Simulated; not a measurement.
# Ge4, RPBE: a self-consistent calculation at fixed positions

Program: an electronic-structure code (development build), plane waves with its own PAW datasets. The cell is disordered. It was generated, and needn't be a real material.

## Input

Lengths are in Å, energies in eV and positions fractional. Keys for the starting density, mixing and convergence are left out.

```yaml
crystal:
  lattice:
    - [4.64731, 0.829896, 0.298867]
    - [-0.308001, 4.680982, 0.193874]
    - [-0.48236, -0.072972, 4.623648]
  atoms:
    - { symbol: Ge, position: [0.943216, 0.741517, 0.921304] }
    - { symbol: Ge, position: [0.503064, 0.321943, 0.956714] }
    - { symbol: Ge, position: [0.944537, 0.251057, 0.442649] }
    - { symbol: Ge, position: [0.347955, 0.711456, 0.437476] }
kpoints:
  mp_grid: { grid: [4, 4, 4], shift: [0.0, 0.5, 0.0] }
magnetization:
  spin_polarized: false
scf:
  occupations: { method: fermi_dirac, width: 0.1204 }
  lower_state_search: "off"
hamiltonian:
  pseudopotentials: { kind: paw }
  xc: rpbe
basis:
  ecutwfc: 420
```

## Result

- Free energy: -17201.0255 eV per cell, -4300.2564 eV per atom (its zero depends on the PAW datasets)
- Energy extrapolated to zero smearing: -17200.9782 eV per cell
- Valence electrons: 56
- k-points at the start of the run: 32
- Spin: not polarised

Electrons near each atom are the smooth valence density's integral over a sphere (radii in Å: Ge 1.40). The spheres may overlap, only waves up to 11 Å⁻¹ are summed, and the values aren't ionic charges.

| Atom | Electrons |
|---|---|
| Ge 1 | 12.46 |
| Ge 2 | 12.48 |
| Ge 3 | 12.44 |
| Ge 4 | 12.50 |

Long-wave Fourier components of the smooth valence density, as its integral over the cell times exp(-iG·r), in electrons:

| h k l | d, Å | Re | Im |
|---|---|---|---|
| 1 0 0 | 4.695 | 3.48 | -1.25 |
| 0 1 0 | 4.662 | -8.59 | 0.82 |
| 0 0 1 | 4.642 | -0.19 | 0.09 |
| 1 1 0 | 3.516 | 13.8 | 5.21 |
| 1 0 -1 | 3.379 | -1.23 | 7.10 |
| 0 1 1 | 3.352 | -4.60 | 0.02 |
| 0 1 -1 | 3.230 | -0.27 | 0.97 |
| 1 0 1 | 3.228 | -8.45 | 8.26 |
| 1 -1 0 | 3.133 | -2.80 | -1.67 |
| 1 1 -1 | 2.811 | 0.54 | 31.6 |
| 1 1 1 | 2.794 | -20.5 | 21.5 |
| 1 -1 -1 | 2.667 | 2.50 | -35.0 |
| 1 -1 1 | 2.533 | 25.1 | -23.0 |
| 2 0 0 | 2.348 | 17.9 | 18.0 |

This state isn't known to be the ground state.
